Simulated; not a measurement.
# FeAlF5Y2As2, PBE: a self-consistent calculation at fixed positions

Program: an electronic-structure code (development build), plane waves with its own PAW datasets. The cell is a stack of two films. It was generated, and needn't be a real material.

## Input

Lengths are in Å, energies in eV and positions fractional. Keys for the starting density, mixing and convergence are left out.

```yaml
crystal:
  lattice:
    - [3.994096, -0.042185, 0.000434]
    - [-1.950818, -4.194511, 0.005696]
    - [0.001327, -0.01651, 11.688569]
  atoms:
    - { symbol: Fe, position: [0.945056, 0.062964, 0.181042] }
    - { symbol: Al, position: [0.231961, 0.648721, 0.385124] }
    - { symbol: F, position: [0.81413, 0.789948, 0.060593] }
    - { symbol: F, position: [0.105067, 0.367424, 0.275655] }
    - { symbol: F, position: [0.763054, 0.688666, 0.387875] }
    - { symbol: F, position: [0.55495, 0.257292, 0.083805] }
    - { symbol: F, position: [0.379023, 0.892453, 0.260334] }
    - { symbol: "Y", position: [0.2562, 0.040123, 0.645523] }
    - { symbol: "Y", position: [0.60327, 0.65748, 0.893416] }
    - { symbol: As, position: [0.626556, 0.740988, 0.514726] }
    - { symbol: As, position: [0.903129, 0.344484, 0.771376] }
kpoints:
  mp_grid: { grid: [5, 4, 2], shift: [0.0, 0.5, 0.0] }
magnetization:
  spin_polarized: false
scf:
  occupations: { method: fermi_dirac }
  lower_state_search: "off"
hamiltonian:
  pseudopotentials: { kind: paw }
  xc: pbe
basis:
  ecutwfc: 420
```

## Result

- Free energy: -26469.1929 eV per cell, -2406.2903 eV per atom (its zero depends on the PAW datasets)
- Energy extrapolated to zero smearing: -26469.0278 eV per cell
- Valence electrons: 106
- k-points at the start of the run: 20
- Spin: not polarised

Electrons near each atom are the smooth valence density's integral over a sphere (radii in Å: Fe 1.40, Al 1.40, F 0.96, Y 1.40, As 1.40). The spheres may overlap, only waves up to 11 Å⁻¹ are summed, and the values aren't ionic charges.

| Atom | Electrons |
|---|---|
| Fe 1 | 16.18 |
| Al 2 | 3.69 |
| F 3 | 6.76 |
| F 4 | 6.89 |
| F 5 | 6.95 |
| F 6 | 6.61 |
| F 7 | 6.74 |
| Y 8 | 8.91 |
| Y 9 | 8.86 |
| As 10 | 15.43 |
| As 11 | 14.27 |

Long-wave Fourier components of the smooth valence density, as its integral over the cell times exp(-iG·r), in electrons:

| h k l | d, Å | Re | Im |
|---|---|---|---|
| 0 0 1 | 11.688 | -0.59 | -9.68 |
| 0 0 2 | 5.844 | -12.8 | -9.23 |
| 0 1 0 | 4.215 | 6.67 | 6.58 |
| 0 1 1 | 3.969 | 6.00 | -27.6 |
| 0 1 -1 | 3.961 | -3.14 | -0.04 |
| 0 0 3 | 3.896 | -14.9 | -1.77 |
| 1 0 0 | 3.639 | 5.39 | 21.0 |
| 1 -1 0 | 3.579 | 16.4 | 12.3 |
| 1 0 1 | 3.476 | 4.55 | 1.23 |
| 1 0 -1 | 3.474 | 8.69 | 9.25 |
| 1 -1 -1 | 3.423 | -8.16 | 7.84 |
| 0 1 2 | 3.423 | -15.8 | 3.85 |
| 1 -1 1 | 3.421 | 5.63 | -14.0 |
| 0 1 -2 | 3.414 | 7.06 | 49.3 |

This state isn't known to be the ground state.
